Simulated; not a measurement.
# Mn2S2, PBE: a self-consistent calculation at fixed positions

Program: an electronic-structure code (development build), plane waves with its own PAW datasets. The cell is a known structure type with other elements put in, at an estimated volume. It was generated, and needn't be a real material.

## Input

Lengths are in Å, energies in eV and positions fractional. Keys for the starting density, mixing and convergence are left out.

```yaml
crystal:
  lattice:
    - [2.89135723, 2.89135723, 0.0]
    - [-2.89135723, 2.89135723, 0.0]
    - [0.0, 0.0, 5.78271445]
  atoms:
    - { symbol: Mn, position: [0.0, 0.0, 0.0], spin: 5.0 }
    - { symbol: Mn, position: [0.5, 0.5, 0.5], spin: -5.0 }
    - { symbol: S, position: [0.5, 0.0, 0.25] }
    - { symbol: S, position: [0.0, 0.5, 0.75] }
kpoints:
  mp_grid: { grid: [5, 5, 3], shift: [0.0, 0.0, 0.5] }
magnetization:
  spin_polarized: true
scf:
  occupations: { method: gaussian, width: 0.1 }
hamiltonian:
  pseudopotentials: { kind: paw }
  xc: pbe
basis:
  ecutwfc: 420
```

## Result

- Free energy: -9604.0069 eV per cell, -2401.0017 eV per atom (its zero depends on the PAW datasets)
- Energy extrapolated to zero smearing: -9604.0069 eV per cell
- Valence electrons: 42
- k-points at the start of the run: 12
- Spin: collinear
- Total spin moment of the cell: about 0.0 μB

Electrons near each atom are the smooth valence density's integral over a sphere (radii in Å: Mn 1.40, S 1.32). The spheres may overlap, only waves up to 11 Å⁻¹ are summed, and the values aren't ionic charges. The spin moments are the program's own, from other spheres that don't overlap.

| Atom | Electrons | Spin moment, μB |
|---|---|---|
| Mn 1 | 13.92 | 4.14 |
| Mn 2 | 13.92 | -4.14 |
| S 3 | 5.36 | 0.00 |
| S 4 | 5.36 | 0.00 |

Long-wave Fourier components of the smooth valence density, as its integral over the cell times exp(-iG·r), in electrons:

| h k l | d, Å | Re | Im |
|---|---|---|---|
| 0 1 1 | 3.339 | 21.8 | -6.30 |
| 0 1 -1 | 3.339 | 21.8 | 6.30 |
| 1 0 1 | 3.339 | 21.8 | 6.30 |
| 1 0 -1 | 3.339 | 21.8 | -6.30 |
| 1 1 0 | 2.891 | 15.3 | 0.00 |
| 1 -1 0 | 2.891 | 15.3 | 0.00 |
| 0 0 2 | 2.891 | 15.3 | 0.00 |
| 0 2 0 | 2.045 | 17.2 | 0.00 |
| 2 0 0 | 2.045 | 17.2 | 0.00 |
| 1 1 2 | 2.045 | 17.2 | 0.00 |
| 1 1 -2 | 2.045 | 17.2 | 0.00 |
| 1 -1 2 | 2.045 | 17.2 | 0.00 |
| 1 -1 -2 | 2.045 | 17.2 | 0.00 |
| 1 2 1 | 1.744 | 13.0 | 0.55 |

This state isn't known to be the ground state.
